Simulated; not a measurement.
# FeO3La, Hartree-Fock: a self-consistent calculation at fixed positions

Program: an electronic-structure code (development build), plane waves with its own PAW datasets. The cell matches entry 1542144 of the Crystallography Open Database, at 1.013 times its volume per atom.

## Input

Lengths are in Å, energies in eV and positions fractional. Keys for the starting density, mixing and convergence are left out.

```yaml
crystal:
  lattice:
    - [3.906465, 0.0, 0.0]
    - [0.0, 3.906465, 0.0]
    - [0.0, 0.0, 3.906465]
  atoms:
    - { symbol: Fe, position: [0.5, 0.5, 0.5], spin: 4.0 }
    - { symbol: O, position: [0.5, 0.5, 0.0] }
    - { symbol: O, position: [0.0, 0.5, 0.5] }
    - { symbol: O, position: [0.5, 0.0, 0.5] }
    - { symbol: La, position: [0.0, 0.0, 0.0] }
kpoints:
  mp_grid: { grid: [5, 5, 5], shift: [0, 0, 0] }
magnetization:
  spin_polarized: true
scf:
  occupations: { method: fermi_dirac }
hamiltonian:
  pseudopotentials: { kind: paw }
  xc: hf
basis:
  ecutwfc: 420
```

## Result

- Free energy: -12314.2626 eV per cell, -2462.8525 eV per atom (its zero depends on the PAW datasets)
- Energy extrapolated to zero smearing: -12314.2626 eV per cell
- Valence electrons: 45
- k-points at the start of the run: 10
- Spin: collinear
- Total spin moment of the cell: about 5.0 μB

Electrons near each atom are the smooth valence density's integral over a sphere (radii in Å: Fe 1.40, O 0.95, La 1.40). The spheres may overlap, only waves up to 11 Å⁻¹ are summed, and the values aren't ionic charges. The spin moments are the program's own, from other spheres that don't overlap.

| Atom | Electrons | Spin moment, μB |
|---|---|---|
| Fe 1 | 16.15 | 4.41 |
| O 2 | 5.93 | 0.13 |
| O 3 | 5.93 | 0.13 |
| O 4 | 5.93 | 0.13 |
| La 5 | 7.86 | -0.01 |

Long-wave Fourier components of the smooth valence density, as its integral over the cell times exp(-iG·r), in electrons:

| h k l | d, Å | Re | Im |
|---|---|---|---|
| 0 0 1 | 3.906 | -12.2 | 0.00 |
| 0 1 0 | 3.906 | -12.2 | 0.00 |
| 1 0 0 | 3.906 | -12.2 | 0.00 |
| 0 1 1 | 2.762 | 9.46 | 0.00 |
| 0 1 -1 | 2.762 | 9.46 | 0.00 |
| 1 0 1 | 2.762 | 9.46 | 0.00 |
| 1 0 -1 | 2.762 | 9.46 | 0.00 |
| 1 1 0 | 2.762 | 9.46 | 0.00 |
| 1 -1 0 | 2.762 | 9.46 | 0.00 |
| 1 1 1 | 2.255 | 3.88 | 0.00 |
| 1 1 -1 | 2.255 | 3.88 | 0.00 |
| 1 -1 1 | 2.255 | 3.88 | 0.00 |
| 1 -1 -1 | 2.255 | 3.88 | 0.00 |
| 0 0 2 | 1.953 | 18.4 | 0.00 |

This state isn't known to be the ground state. A hybrid can settle in a wrong state on a partly filled d or f shell, so these values are doubtful.
